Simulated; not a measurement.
# Hf2Zn4, PBE: a self-consistent calculation at fixed positions

Program: an electronic-structure code (development build), plane waves with its own PAW datasets. The cell is strained, with displaced atoms. It was generated, and needn't be a real material.

## Input

Lengths are in Å, energies in eV and positions fractional. Keys for the starting density, mixing and convergence are left out.

```yaml
crystal:
  lattice:
    - [0.032045, 3.724525, 3.82117]
    - [3.773705, 0.008939, 3.844276]
    - [3.80306, 3.776986, -0.020417]
  atoms:
    - { symbol: Hf, position: [0.000776, 0.998025, 0.003965] }
    - { symbol: Hf, position: [0.256734, 0.244351, 0.244257] }
    - { symbol: Zn, position: [0.633994, 0.625679, 0.614707] }
    - { symbol: Zn, position: [0.124464, 0.628272, 0.621038] }
    - { symbol: Zn, position: [0.62557, 0.60586, 0.144417] }
    - { symbol: Zn, position: [0.626689, 0.136934, 0.623879] }
kpoints:
  mp_grid: { grid: [4, 4, 4], shift: [0.0, 0.0, 0.0] }
magnetization:
  spin_polarized: false
scf:
  occupations: { method: fermi_dirac }
  lower_state_search: "off"
hamiltonian:
  pseudopotentials: { kind: paw }
  xc: pbe
basis:
  ecutwfc: 420
```

## Result

- Free energy: -44719.8168 eV per cell, -7453.3028 eV per atom (its zero depends on the PAW datasets)
- Energy extrapolated to zero smearing: -44719.7087 eV per cell
- Valence electrons: 100
- k-points at the start of the run: 36
- Spin: not polarised

Electrons near each atom are the smooth valence density's integral over a sphere (radii in Å: Hf 1.40, Zn 1.40). The spheres may overlap, only waves up to 11 Å⁻¹ are summed, and the values aren't ionic charges.

| Atom | Electrons |
|---|---|
| Hf 1 | 23.85 |
| Hf 2 | 23.85 |
| Zn 3 | 11.39 |
| Zn 4 | 11.40 |
| Zn 5 | 11.39 |
| Zn 6 | 11.40 |

Long-wave Fourier components of the smooth valence density, as its integral over the cell times exp(-iG·r), in electrons:

| h k l | d, Å | Re | Im |
|---|---|---|---|
| 0 0 1 | 4.412 | 6.15 | -9.00 |
| 1 1 1 | 4.381 | 5.77 | 7.16 |
| 0 1 0 | 4.366 | 6.51 | -7.90 |
| 1 0 0 | 4.330 | 6.55 | -6.47 |
| 1 1 0 | 3.843 | 1.51 | 0.33 |
| 0 1 1 | 3.772 | 1.32 | -1.67 |
| 1 0 1 | 3.746 | 0.95 | -0.54 |
| 0 1 -1 | 2.698 | 32.2 | -1.58 |
| 1 2 1 | 2.693 | 32.0 | 2.99 |
| 1 0 -1 | 2.691 | 31.9 | -2.79 |
| 1 1 2 | 2.680 | 31.8 | 0.52 |
| 2 1 1 | 2.667 | 31.7 | -1.00 |
| 1 -1 0 | 2.636 | 31.3 | -3.56 |
| 1 1 -1 | 2.318 | 24.6 | -22.5 |

This state isn't known to be the ground state.
